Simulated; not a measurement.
# Ga4Sr, PBE: a self-consistent calculation at fixed positions

Program: an electronic-structure code (development build), plane waves with its own PAW datasets. The cell is a known structure type with other elements put in, then strained and with its atoms displaced. It was generated, and needn't be a real material.

## Input

Lengths are in Å, energies in eV and positions fractional. Keys for the starting density, mixing and convergence are left out.

```yaml
crystal:
  lattice:
    - [-0.055087, 4.71915, 0.005309]
    - [4.541032, -0.055087, -0.102115]
    - [2.370431, 2.325405, -5.836502]
  atoms:
    - { symbol: Ga, position: [0.744821, 0.249227, 0.514898] }
    - { symbol: Ga, position: [0.247248, 0.75011, 0.504933] }
    - { symbol: Ga, position: [0.406407, 0.384679, 0.213178] }
    - { symbol: Ga, position: [0.611527, 0.612878, 0.792679] }
    - { symbol: Sr, position: [0.995614, 0.010465, 0.003798] }
kpoints:
  mp_grid: { grid: [4, 4, 3], shift: [0.5, 0.5, 0.0] }
magnetization:
  spin_polarized: false
scf:
  occupations: { method: fermi_dirac }
  lower_state_search: "off"
hamiltonian:
  pseudopotentials: { kind: paw }
  xc: pbe
basis:
  ecutwfc: 420
```

## Result

- Free energy: -18677.9097 eV per cell, -3735.5819 eV per atom (its zero depends on the PAW datasets)
- Energy extrapolated to zero smearing: -18677.8845 eV per cell
- Valence electrons: 62
- k-points at the start of the run: 24
- Spin: not polarised

Electrons near each atom are the smooth valence density's integral over a sphere (radii in Å: Ga 1.40, Sr 1.40). The spheres may overlap, only waves up to 11 Å⁻¹ are summed, and the values aren't ionic charges.

| Atom | Electrons |
|---|---|
| Ga 1 | 11.79 |
| Ga 2 | 11.78 |
| Ga 3 | 11.95 |
| Ga 4 | 11.98 |
| Sr 5 | 7.99 |

Long-wave Fourier components of the smooth valence density, as its integral over the cell times exp(-iG·r), in electrons:

| h k l | d, Å | Re | Im |
|---|---|---|---|
| 0 0 1 | 5.784 | -9.69 | 1.15 |
| 1 0 0 | 4.371 | -10.8 | 1.15 |
| 1 0 1 | 4.367 | -10.7 | 1.30 |
| 0 1 1 | 4.289 | -10.6 | -0.42 |
| 0 1 0 | 4.161 | -9.65 | -0.54 |
| 1 -1 0 | 3.310 | 4.95 | -1.18 |
| 1 1 1 | 3.232 | 4.84 | -0.90 |
| 0 1 2 | 3.005 | 9.83 | -0.58 |
| 1 0 -1 | 2.988 | 12.2 | 0.04 |
| 1 0 2 | 2.983 | 13.0 | -0.89 |
| 1 -1 -1 | 2.915 | 27.9 | 1.77 |
| 0 0 2 | 2.892 | 6.30 | -1.83 |
| 0 1 -1 | 2.876 | 11.7 | -0.01 |
| 1 1 2 | 2.859 | 26.9 | -2.52 |

This state isn't known to be the ground state.
